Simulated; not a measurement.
# Te2Sr2Se2Cu2, PBE: a self-consistent calculation at fixed positions

Program: an electronic-structure code (development build), plane waves with its own PAW datasets. The cell is a known structure type with other elements put in, then strained and with its atoms displaced. It was generated, and needn't be a real material.

## Input

Lengths are in Å, energies in eV and positions fractional. Keys for the starting density, mixing and convergence are left out.

```yaml
crystal:
  lattice:
    - [4.454506, -0.004382, 0.022523]
    - [-0.004382, 4.567763, -0.108016]
    - [0.049016, -0.235066, 9.55255]
  atoms:
    - { symbol: Te, position: [0.209686, 0.790953, 0.50795] }
    - { symbol: Te, position: [0.753547, 0.299683, 0.482895] }
    - { symbol: Sr, position: [0.262376, 0.213838, 0.162506] }
    - { symbol: Sr, position: [0.744204, 0.746329, 0.831293] }
    - { symbol: Se, position: [0.253558, 0.200309, 0.664739] }
    - { symbol: Se, position: [0.758536, 0.739514, 0.314417] }
    - { symbol: Cu, position: [0.247327, 0.800853, 0.95566] }
    - { symbol: Cu, position: [0.74161, 0.238033, 0.005041] }
kpoints:
  mp_grid: { grid: [4, 4, 2], shift: [0.5, 0.0, 0.0] }
magnetization:
  spin_polarized: false
scf:
  occupations: { method: gaussian, width: 0.0291 }
  lower_state_search: "off"
hamiltonian:
  pseudopotentials: { kind: paw }
  xc: pbe
basis:
  ecutwfc: 420
```

## Result

- Free energy: -45233.3014 eV per cell, -5654.1627 eV per atom (its zero depends on the PAW datasets)
- Energy extrapolated to zero smearing: -45233.3010 eV per cell
- Valence electrons: 122
- k-points at the start of the run: 16
- Spin: not polarised

Electrons near each atom are the smooth valence density's integral over a sphere (radii in Å: Te 1.40, Sr 1.40, Se 1.40, Cu 1.40). The spheres may overlap, only waves up to 11 Å⁻¹ are summed, and the values aren't ionic charges.

| Atom | Electrons |
|---|---|
| Te 1 | 14.21 |
| Te 2 | 14.11 |
| Sr 3 | 8.14 |
| Sr 4 | 8.24 |
| Se 5 | 15.18 |
| Se 6 | 15.05 |
| Cu 7 | 18.48 |
| Cu 8 | 18.42 |

Long-wave Fourier components of the smooth valence density, as its integral over the cell times exp(-iG·r), in electrons:

| h k l | d, Å | Re | Im |
|---|---|---|---|
| 0 0 1 | 9.544 | 1.63 | 2.89 |
| 0 0 2 | 4.772 | 33.6 | 7.02 |
| 0 1 0 | 4.564 | 10.5 | 0.17 |
| 1 0 0 | 4.454 | 2.39 | 0.41 |
| 0 1 -1 | 4.197 | 0.75 | -5.32 |
| 1 0 1 | 4.052 | 14.6 | 1.12 |
| 0 1 1 | 4.042 | 10.9 | 4.26 |
| 1 0 -1 | 4.021 | -23.1 | 2.00 |
| 0 1 -2 | 3.381 | 35.8 | -2.52 |
| 1 0 2 | 3.273 | -19.2 | 0.38 |
| 1 0 -2 | 3.240 | 23.2 | -1.23 |
| 0 1 2 | 3.221 | -28.8 | -8.65 |
| 1 -1 0 | 3.190 | -15.5 | -18.8 |
| 1 1 0 | 3.185 | 16.3 | -10.2 |

This state isn't known to be the ground state.
